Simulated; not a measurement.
# Sc4S4, r2SCAN: a self-consistent calculation at fixed positions

Program: an electronic-structure code (development build), plane waves with its own PAW datasets. The cell is strained, with displaced atoms. It was generated, and needn't be a real material.

## Input

Lengths are in Å, energies in eV and positions fractional. Keys for the starting density, mixing and convergence are left out.

```yaml
crystal:
  lattice:
    - [-2.785056, 5.152157, 2.801912]
    - [2.484515, -2.460584, 5.072295]
    - [2.616413, 2.511902, -0.04029]
  atoms:
    - { symbol: Sc, position: [0.228577, 0.316892, 0.901072] }
    - { symbol: Sc, position: [0.216763, 0.854842, 0.345254] }
    - { symbol: Sc, position: [0.769921, 0.157408, 0.596777] }
    - { symbol: Sc, position: [0.714536, 0.617987, 0.145996] }
    - { symbol: S, position: [0.961114, 0.004081, 0.033132] }
    - { symbol: S, position: [0.006238, 0.481181, 0.512345] }
    - { symbol: S, position: [0.467593, 0.783077, 0.76147] }
    - { symbol: S, position: [0.479042, 0.308091, 0.280521] }
kpoints:
  mp_grid: { grid: [3, 3, 5], shift: [0.0, 0.5, 0.5] }
magnetization:
  spin_polarized: false
scf:
  occupations: { method: fermi_dirac }
  lower_state_search: "off"
hamiltonian:
  pseudopotentials: { kind: paw }
  xc: r2scan
basis:
  ecutwfc: 500
```

## Result

- Free energy: -12200.4130 eV per cell, -1525.0516 eV per atom (its zero depends on the PAW datasets)
- Energy extrapolated to zero smearing: -12200.3461 eV per cell
- Valence electrons: 68
- k-points at the start of the run: 23
- Spin: not polarised

Electrons near each atom are the smooth valence density's integral over a sphere (radii in Å: Sc 1.40, S 1.32). The spheres may overlap, only waves up to 11 Å⁻¹ are summed, and the values aren't ionic charges.

| Atom | Electrons |
|---|---|
| Sc 1 | 9.91 |
| Sc 2 | 9.73 |
| Sc 3 | 9.85 |
| Sc 4 | 9.73 |
| S 5 | 5.71 |
| S 6 | 5.65 |
| S 7 | 5.54 |
| S 8 | 5.71 |

Long-wave Fourier components of the smooth valence density, as the integral over the cell of the density times exp(-iG·r), in electrons:

| h k l | d, Å | Re | Im |
|---|---|---|---|
| 1 0 0 | 6.248 | 2.32 | -0.69 |
| 0 1 0 | 6.100 | -0.56 | -3.16 |
| 1 -1 0 | 4.706 | 2.48 | 0.75 |
| 1 1 0 | 4.089 | 3.56 | -4.19 |
| 0 0 1 | 3.523 | -0.20 | -3.76 |
| 1 0 1 | 3.439 | -1.26 | -1.81 |
| 2 0 0 | 3.124 | -13.7 | -2.58 |
| 0 1 1 | 3.103 | 4.55 | 2.21 |
| 0 2 0 | 3.050 | -7.12 | 2.22 |
| 1 -1 1 | 3.048 | 2.88 | -2.80 |
| 0 1 -1 | 3.001 | -13.3 | -1.39 |
| 2 -1 0 | 2.953 | -4.17 | 1.53 |
| 1 1 1 | 2.946 | -13.5 | -6.42 |
| 1 -2 0 | 2.906 | -14.8 | 4.78 |

This state isn't known to be the ground state.
